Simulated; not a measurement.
# Sb, LC-ωPBE: a self-consistent calculation at fixed positions

Program: an electronic-structure code (development build), plane waves with its own PAW datasets. The system is an isolated atom, molecule or cluster in a periodic box.

## Input

Lengths are in Å, energies in eV and positions fractional. Keys for the starting density, mixing and convergence are left out.

```yaml
crystal:
  lattice:
    - [8.931713, 0.0, 0.0]
    - [0.0, 8.79194, 0.0]
    - [0.0, 0.0, 8.603913]
  atoms:
    - { symbol: Sb, position: [0.5, 0.5, 0.5], spin: 3.0 }
kpoints:
  mp_grid: { grid: [1, 1, 1], shift: [0, 0, 0] }
magnetization:
  spin_polarized: true
scf:
  occupations: { method: gaussian, width: 0.1931 }
hamiltonian:
  pseudopotentials: { kind: paw }
  xc: lc_wpbe
basis:
  ecutwfc: 420
```

## Result

- Free energy: -6480.1028 eV per cell, -6480.1028 eV per atom (its zero depends on the PAW datasets)
- Valence electrons: 15
- k-points at the start of the run: 1
- Spin: collinear
- Total spin moment of the cell: about 3.0 μB

Electrons near each atom are the smooth valence density's integral over a sphere (radii in Å: Sb 1.40). The spheres may overlap, only waves up to 11 Å⁻¹ are summed, and the values aren't ionic charges. The spin moments are the program's own, from other spheres that don't overlap.

| Atom | Electrons | Spin moment, μB |
|---|---|---|
| Sb 1 | 12.84 | 2.99 |

Long-wave Fourier components of the smooth valence density, as its integral over the cell times exp(-iG·r), in electrons:

| h k l | d, Å | Re | Im |
|---|---|---|---|
| 1 0 0 | 8.932 | -13.9 | 0.00 |
| 0 1 0 | 8.792 | -13.9 | 0.00 |
| 0 0 1 | 8.604 | -13.8 | 0.00 |
| 1 1 0 | 6.266 | 12.9 | 0.00 |
| 1 -1 0 | 6.266 | 12.9 | 0.00 |
| 1 0 1 | 6.197 | 12.9 | 0.00 |
| 1 0 -1 | 6.197 | 12.9 | 0.00 |
| 0 1 1 | 6.149 | 12.9 | 0.00 |
| 0 1 -1 | 6.149 | 12.9 | 0.00 |
| 1 1 1 | 5.065 | -12.1 | 0.00 |
| 1 1 -1 | 5.065 | -12.1 | 0.00 |
| 1 -1 1 | 5.065 | -12.1 | 0.00 |
| 1 -1 -1 | 5.065 | -12.1 | 0.00 |
| 2 0 0 | 4.466 | 11.4 | 0.00 |

This state isn't known to be the ground state.
